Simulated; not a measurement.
# Eu3Ga4Ni3, BLYP: a self-consistent calculation at fixed positions

Program: an electronic-structure code (development build), plane waves with its own PAW datasets. The cell is a crystal's, with a point defect. It was generated, and needn't be a real material.

## Input

Lengths are in Å, energies in eV and positions fractional. Keys for the starting density, mixing and convergence are left out.

```yaml
crystal:
  lattice:
    - [-3.756343, 3.535803, 3.665469]
    - [3.75922, -3.7356, 3.868143]
    - [3.786774, 3.766031, -3.865266]
  atoms:
    - { symbol: Eu, position: [0.996824, 0.531116, 0.517816] }
    - { symbol: Eu, position: [0.498947, 0.985874, 0.516418] }
    - { symbol: Eu, position: [0.447258, 0.504507, 0.970021] }
    - { symbol: Ga, position: [0.568402, 0.596691, 0.5778] }
    - { symbol: Ga, position: [0.415443, 0.987089, 0.035143] }
    - { symbol: Ga, position: [0.987379, 0.022174, 0.426449] }
    - { symbol: Ga, position: [0.053001, 0.48087, 0.031136] }
    - { symbol: Ni, position: [0.231665, 0.253002, 0.235908] }
    - { symbol: Ni, position: [0.021957, 0.047709, 0.75978] }
    - { symbol: Ni, position: [0.984376, 0.75278, 0.957107] }
kpoints:
  mp_grid: { grid: [4, 4, 4], shift: [0.5, 0.5, 0.0] }
magnetization:
  spin_polarized: false
scf:
  occupations: { method: fermi_dirac }
  lower_state_search: "off"
hamiltonian:
  pseudopotentials: { kind: paw }
  xc: blyp
basis:
  ecutwfc: 420
```

## Result

- Free energy: -59062.3850 eV per cell, -5906.2385 eV per atom (its zero depends on the PAW datasets)
- Energy extrapolated to zero smearing: -59061.6791 eV per cell
- Valence electrons: 157
- k-points at the start of the run: 32
- Spin: not polarised

Electrons near each atom are the smooth valence density's integral over a sphere (radii in Å: Eu 1.40, Ga 1.40, Ni 1.38). The spheres may overlap, only waves up to 11 Å⁻¹ are summed, and the values aren't ionic charges.

| Atom | Electrons |
|---|---|
| Eu 1 | 14.79 |
| Eu 2 | 14.80 |
| Eu 3 | 14.92 |
| Ga 4 | 12.26 |
| Ga 5 | 12.05 |
| Ga 6 | 12.29 |
| Ga 7 | 12.38 |
| Ni 8 | 17.69 |
| Ni 9 | 17.87 |
| Ni 10 | 17.83 |

Long-wave Fourier components of the smooth valence density, as its integral over the cell times exp(-iG·r), in electrons:

| h k l | d, Å | Re | Im |
|---|---|---|---|
| 0 1 -1 | 5.384 | 5.84 | 2.23 |
| 0 1 0 | 5.331 | 4.11 | 3.96 |
| 1 0 -1 | 5.325 | 21.5 | -25.4 |
| 0 0 1 | 5.266 | 6.53 | 5.48 |
| 1 -1 0 | 5.223 | 21.9 | -3.79 |
| 1 0 0 | 5.102 | 23.3 | -24.8 |
| 1 -1 -1 | 3.773 | -1.83 | -16.1 |
| 1 1 -1 | 3.763 | -3.20 | -8.27 |
| 1 -1 1 | 3.647 | 3.89 | -7.89 |
| 1 1 -2 | 3.118 | -2.11 | -6.36 |
| 0 2 -1 | 3.111 | -28.4 | -4.17 |
| 1 0 -2 | 3.098 | -8.24 | -9.87 |
| 1 -2 0 | 3.082 | -12.1 | 8.40 |
| 0 1 -2 | 3.073 | -17.3 | 22.9 |

This state isn't known to be the ground state.
